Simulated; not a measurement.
# Sr2Re2Bi2, r2SCAN: a self-consistent calculation at fixed positions

Program: an electronic-structure code (development build), plane waves with its own PAW datasets. The cell is a known structure type with other elements put in, at an estimated volume. It was generated, and needn't be a real material.

## Input

Lengths are in Å, energies in eV and positions fractional. Keys for the starting density, mixing and convergence are left out.

```yaml
crystal:
  lattice:
    - [2.37831063, 4.11935347, 0.0]
    - [-2.37831063, 4.11935347, 0.0]
    - [0.0, 0.0, 8.60755116]
  atoms:
    - { symbol: Sr, position: [0.3333, 0.3334, 0.25] }
    - { symbol: Sr, position: [0.6666, 0.6667, 0.75] }
    - { symbol: Re, position: [0.0, 0.0, 0.0] }
    - { symbol: Re, position: [0.0, 0.0, 0.5] }
    - { symbol: Bi, position: [0.3333, 0.3334, 0.75] }
    - { symbol: Bi, position: [0.6666, 0.6667, 0.25] }
kpoints:
  mp_grid: { grid: [5, 5, 2], shift: [0.0, 0.0, 0.5] }
magnetization:
  spin_polarized: false
scf:
  occupations: { method: fermi_dirac }
  lower_state_search: "off"
hamiltonian:
  pseudopotentials: { kind: paw }
  xc: r2scan
basis:
  ecutwfc: 500
```

## Result

- Free energy: -53681.4565 eV per cell, -8946.9094 eV per atom (its zero depends on the PAW datasets)
- Energy extrapolated to zero smearing: -53681.3367 eV per cell
- Valence electrons: 80
- k-points at the start of the run: 9
- Spin: not polarised

Electrons near each atom are the smooth valence density's integral over a sphere (radii in Å: Sr 1.40, Re 1.40, Bi 1.40). The spheres may overlap, only waves up to 11 Å⁻¹ are summed, and the values aren't ionic charges.

| Atom | Electrons |
|---|---|
| Sr 1 | 8.33 |
| Sr 2 | 8.33 |
| Re 3 | 13.12 |
| Re 4 | 13.12 |
| Bi 5 | 13.01 |
| Bi 6 | 13.01 |

Long-wave Fourier components of the smooth valence density, as its integral over the cell times exp(-iG·r), in electrons:

| h k l | d, Å | Re | Im |
|---|---|---|---|
| 0 0 2 | 4.304 | -12.4 | 0.00 |
| 0 1 0 | 4.119 | 4.71 | 0.01 |
| 1 0 0 | 4.119 | 4.71 | -0.01 |
| 1 1 0 | 4.119 | 4.72 | 0.00 |
| 0 1 1 | 3.716 | 6.67 | 0.00 |
| 0 1 -1 | 3.716 | -6.67 | 0.00 |
| 1 0 1 | 3.716 | 6.67 | 0.00 |
| 1 0 -1 | 3.716 | -6.67 | 0.00 |
| 1 1 1 | 3.716 | -6.67 | 0.00 |
| 1 1 -1 | 3.716 | 6.67 | 0.00 |
| 0 1 2 | 2.976 | 28.6 | 0.00 |
| 0 1 -2 | 2.976 | 28.6 | 0.00 |
| 1 0 2 | 2.976 | 28.6 | 0.00 |
| 1 0 -2 | 2.976 | 28.6 | 0.00 |

This state isn't known to be the ground state.
